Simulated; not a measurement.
# Ir2P4, PBE: a self-consistent calculation at fixed positions

Program: an electronic-structure code (development build), plane waves with its own PAW datasets. The cell is a known structure type with other elements put in, then strained and with its atoms displaced. It was generated, and needn't be a real material.

## Input

Lengths are in Å, energies in eV and positions fractional. Keys for the starting density, mixing and convergence are left out.

```yaml
crystal:
  lattice:
    - [5.467091, -0.060008, -0.040241]
    - [-0.06836, 5.937699, -0.205662]
    - [-0.022007, -0.098733, 2.862638]
  atoms:
    - { symbol: Ir, position: [0.979759, 0.022621, 0.030363] }
    - { symbol: Ir, position: [0.486461, 0.506597, 0.555009] }
    - { symbol: P, position: [0.211629, 0.372623, 0.050862] }
    - { symbol: P, position: [0.878987, 0.708896, 0.960102] }
    - { symbol: P, position: [0.728573, 0.158848, 0.534527] }
    - { symbol: P, position: [0.347645, 0.885987, 0.411217] }
kpoints:
  mp_grid: { grid: [4, 3, 6], shift: [0.0, 0.5, 0.0] }
magnetization:
  spin_polarized: false
scf:
  occupations: { method: fermi_dirac }
  lower_state_search: "off"
hamiltonian:
  pseudopotentials: { kind: paw }
  xc: pbe
basis:
  ecutwfc: 420
```

## Result

- Free energy: -26892.0843 eV per cell, -4482.0141 eV per atom (its zero depends on the PAW datasets)
- Energy extrapolated to zero smearing: -26892.0441 eV per cell
- Valence electrons: 54
- k-points at the start of the run: 38
- Spin: not polarised

Electrons near each atom are the smooth valence density's integral over a sphere (radii in Å: Ir 1.40, P 1.39). The spheres may overlap, only waves up to 11 Å⁻¹ are summed, and the values aren't ionic charges.

| Atom | Electrons |
|---|---|
| Ir 1 | 17.10 |
| Ir 2 | 16.34 |
| P 3 | 5.16 |
| P 4 | 5.44 |
| P 5 | 5.32 |
| P 6 | 4.50 |

Long-wave Fourier components of the smooth valence density, as its integral over the cell times exp(-iG·r), in electrons:

| h k l | d, Å | Re | Im |
|---|---|---|---|
| 0 1 0 | 5.926 | 1.14 | -1.19 |
| 1 0 0 | 5.465 | 0.83 | 0.22 |
| 1 -1 0 | 4.065 | 22.0 | 5.39 |
| 1 1 0 | 3.972 | 22.3 | 2.36 |
| 0 2 0 | 2.963 | 17.3 | -2.52 |
| 0 0 1 | 2.857 | 0.58 | 0.82 |
| 2 0 0 | 2.733 | 14.6 | 5.70 |
| 0 1 -1 | 2.646 | 14.3 | 3.88 |
| 1 -2 0 | 2.631 | -4.99 | 1.45 |
| 1 2 0 | 2.580 | 2.63 | -3.29 |
| 1 0 -1 | 2.549 | 18.4 | 5.14 |
| 1 0 1 | 2.515 | 16.5 | -2.70 |
| 0 1 1 | 2.507 | 13.0 | -5.19 |
| 2 -1 0 | 2.504 | 1.68 | 0.77 |

This state isn't known to be the ground state.
